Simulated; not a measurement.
# Cu3AgO4, ωPBEh: a self-consistent calculation at fixed positions

Program: an electronic-structure code (development build), plane waves with its own PAW datasets. The cell is a crystal's, with a point defect. It was generated, and needn't be a real material.

## Input

Lengths are in Å, energies in eV and positions fractional. Keys for the starting density, mixing and convergence are left out.

```yaml
crystal:
  lattice:
    - [2.235962, 5.305331, -0.108782]
    - [2.368964, -1.82914, -0.055764]
    - [-1.303031, -1.715472, -5.081215]
  atoms:
    - { symbol: Cu, position: [0.267902, 0.299582, 0.995868] }
    - { symbol: Cu, position: [0.75323, 0.761186, 0.996255] }
    - { symbol: Cu, position: [0.747624, 0.24596, 0.489716] }
    - { symbol: Ag, position: [0.248198, 0.71722, 0.491635] }
    - { symbol: O, position: [0.083172, 0.668994, 0.738263] }
    - { symbol: O, position: [0.58254, 0.162863, 0.746855] }
    - { symbol: O, position: [0.422875, 0.858634, 0.250013] }
    - { symbol: O, position: [0.921439, 0.346002, 0.252058] }
kpoints:
  mp_grid: { grid: [2, 4, 2], shift: [0, 0, 0] }
magnetization:
  spin_polarized: false
scf:
  occupations: { method: methfessel_paxton, width: 0.125 }
hamiltonian:
  pseudopotentials: { kind: paw }
  xc: wpbeh
total_charge: 2
basis:
  ecutwfc: 420
```

## Result

The hybrid ran on the mesh above. Its free energy and density were then corrected to a 4×6×4 mesh, by adding the change that a PBE run showed between the two meshes.

- Free energy: -29749.2019 eV per cell, -3718.6502 eV per atom (its zero depends on the PAW datasets)
- Valence electrons: 98
- k-points at the start of the run: 12
- Spin: not polarised

Electrons near each atom are the smooth valence density's integral over a sphere (radii in Å: Cu 1.40, Ag 1.40, O 0.95). The spheres may overlap, only waves up to 11 Å⁻¹ are summed, and the values aren't ionic charges.

| Atom | Electrons |
|---|---|
| Cu 1 | 18.47 |
| Cu 2 | 18.47 |
| Cu 3 | 18.84 |
| Ag 4 | 18.61 |
| O 5 | 5.56 |
| O 6 | 5.54 |
| O 7 | 5.59 |
| O 8 | 5.59 |

Long-wave Fourier components of the smooth valence density, as its integral over the cell times exp(-iG·r), in electrons:

| h k l | d, Å | Re | Im |
|---|---|---|---|
| 1 0 0 | 5.177 | -1.67 | 0.98 |
| 0 0 1 | 5.131 | 0.38 | -1.10 |
| 1 0 -1 | 4.583 | -2.11 | -0.77 |
| 1 0 1 | 3.116 | -1.19 | -1.65 |
| 0 1 0 | 2.885 | -5.05 | -1.81 |
| 1 -1 0 | 2.865 | -12.9 | 5.34 |
| 2 0 -1 | 2.754 | -15.9 | 4.23 |
| 1 0 -2 | 2.733 | -0.52 | 2.50 |
| 1 -1 -1 | 2.645 | 44.3 | -1.20 |
| 0 1 -1 | 2.605 | -0.63 | 3.16 |
| 2 0 0 | 2.589 | -42.6 | 2.64 |
| 0 0 2 | 2.566 | 35.3 | 3.58 |
| 0 1 1 | 2.433 | -1.67 | 3.07 |
| 1 -1 1 | 2.379 | 55.1 | 3.52 |

This state isn't known to be the ground state.
